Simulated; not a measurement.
# O12Ga4In4Mn, a composed functional: a self-consistent calculation at fixed positions

Program: an electronic-structure code (development build), plane waves with its own PAW datasets. The cell is a crystal's, with a point defect. It was generated, and needn't be a real material.

## Input

Lengths are in Å, energies in eV and positions fractional. Keys for the starting density, mixing and convergence are left out.

```yaml
crystal:
  lattice:
    - [5.177154, 3.034548, -0.185444]
    - [-1.748303, 3.073667, -0.055588]
    - [-0.236154, -0.369804, 12.406156]
  atoms:
    - { symbol: O, position: [0.150019, 0.551979, 0.087466] }
    - { symbol: O, position: [0.675954, 0.983778, 0.095471] }
    - { symbol: O, position: [0.298724, 0.015364, 0.589467] }
    - { symbol: O, position: [0.83713, 0.494216, 0.578982] }
    - { symbol: O, position: [0.186542, 0.529779, 0.412337] }
    - { symbol: O, position: [0.663795, 0.034692, 0.406071] }
    - { symbol: O, position: [0.339226, 0.012724, 0.91224] }
    - { symbol: O, position: [0.830739, 0.475624, 0.914557] }
    - { symbol: O, position: [0.023666, 0.018705, 0.252072] }
    - { symbol: O, position: [0.475007, 0.47663, 0.245009] }
    - { symbol: O, position: [0.992837, 0.012946, 0.756489] }
    - { symbol: O, position: [0.495067, 0.509714, 0.762265] }
    - { symbol: Ga, position: [0.148871, 0.574349, 0.248879] }
    - { symbol: Ga, position: [0.673836, 0.983147, 0.238179] }
    - { symbol: Ga, position: [0.357026, 0.990232, 0.754498] }
    - { symbol: Ga, position: [0.839736, 0.501233, 0.760131] }
    - { symbol: In, position: [0.99102, 0.037026, 0.999746] }
    - { symbol: In, position: [0.494293, 0.458092, 0.996789] }
    - { symbol: In, position: [0.003863, 0.976339, 0.508361] }
    - { symbol: In, position: [0.512098, 0.463764, 0.486509] }
    - { symbol: Mn, position: [0.67713, 0.065383, 0.652084] }
kpoints:
  mp_grid: { grid: [3, 5, 2], shift: [0.0, 0.5, 0.0] }
magnetization:
  spin_polarized: false
scf:
  occupations: { method: fermi_dirac }
  lower_state_search: "off"
hamiltonian:
  pseudopotentials: { kind: paw }
  xc: { exchange: r2scan, correlation: pbe }
basis:
  ecutwfc: 500
```

## Result

- Free energy: -48330.5573 eV per cell, -2301.4551 eV per atom (its zero depends on the PAW datasets)
- Energy extrapolated to zero smearing: -48330.5226 eV per cell
- Valence electrons: 191
- k-points at the start of the run: 16
- Spin: not polarised

Electrons near each atom are the smooth valence density's integral over a sphere (radii in Å: O 0.95, Ga 1.40, In 1.40, Mn 1.40). The spheres may overlap, only waves up to 11 Å⁻¹ are summed, and the values aren't ionic charges.

| Atom | Electrons |
|---|---|
| O 1 | 5.68 |
| O 2 | 5.75 |
| O 3 | 5.71 |
| O 4 | 5.73 |
| O 5 | 5.69 |
| O 6 | 5.69 |
| O 7 | 5.72 |
| O 8 | 5.74 |
| O 9 | 5.79 |
| O 10 | 5.67 |
| O 11 | 5.70 |
| O 12 | 5.73 |
| Ga 13 | 12.88 |
| Ga 14 | 12.47 |
| Ga 15 | 12.61 |
| Ga 16 | 12.75 |
| In 17 | 11.33 |
| In 18 | 11.27 |
| In 19 | 11.49 |
| In 20 | 11.51 |
| Mn 21 | 14.80 |

Long-wave Fourier components of the smooth valence density, as its integral over the cell times exp(-iG·r), in electrons:

| h k l | d, Å | Re | Im |
|---|---|---|---|
| 0 0 1 | 12.384 | -5.50 | 11.0 |
| 0 0 2 | 6.192 | -9.08 | -10.0 |
| 1 0 0 | 5.992 | -4.42 | 12.5 |
| 1 0 -1 | 5.529 | 13.0 | 0.58 |
| 1 0 1 | 5.267 | -7.54 | -10.4 |
| 1 0 -2 | 4.446 | -8.15 | -4.04 |
| 1 0 2 | 4.178 | 13.3 | -2.23 |
| 0 0 3 | 4.128 | 4.07 | 3.22 |
| 0 1 0 | 3.534 | 11.9 | -4.68 |
| 1 0 -3 | 3.502 | -3.04 | 1.48 |
| 0 1 -1 | 3.427 | -14.7 | -7.55 |
| 0 1 1 | 3.371 | 3.17 | 9.01 |
| 1 0 3 | 3.305 | -4.25 | 10.2 |
| 0 1 -2 | 3.112 | -4.29 | 6.62 |

This state isn't known to be the ground state.
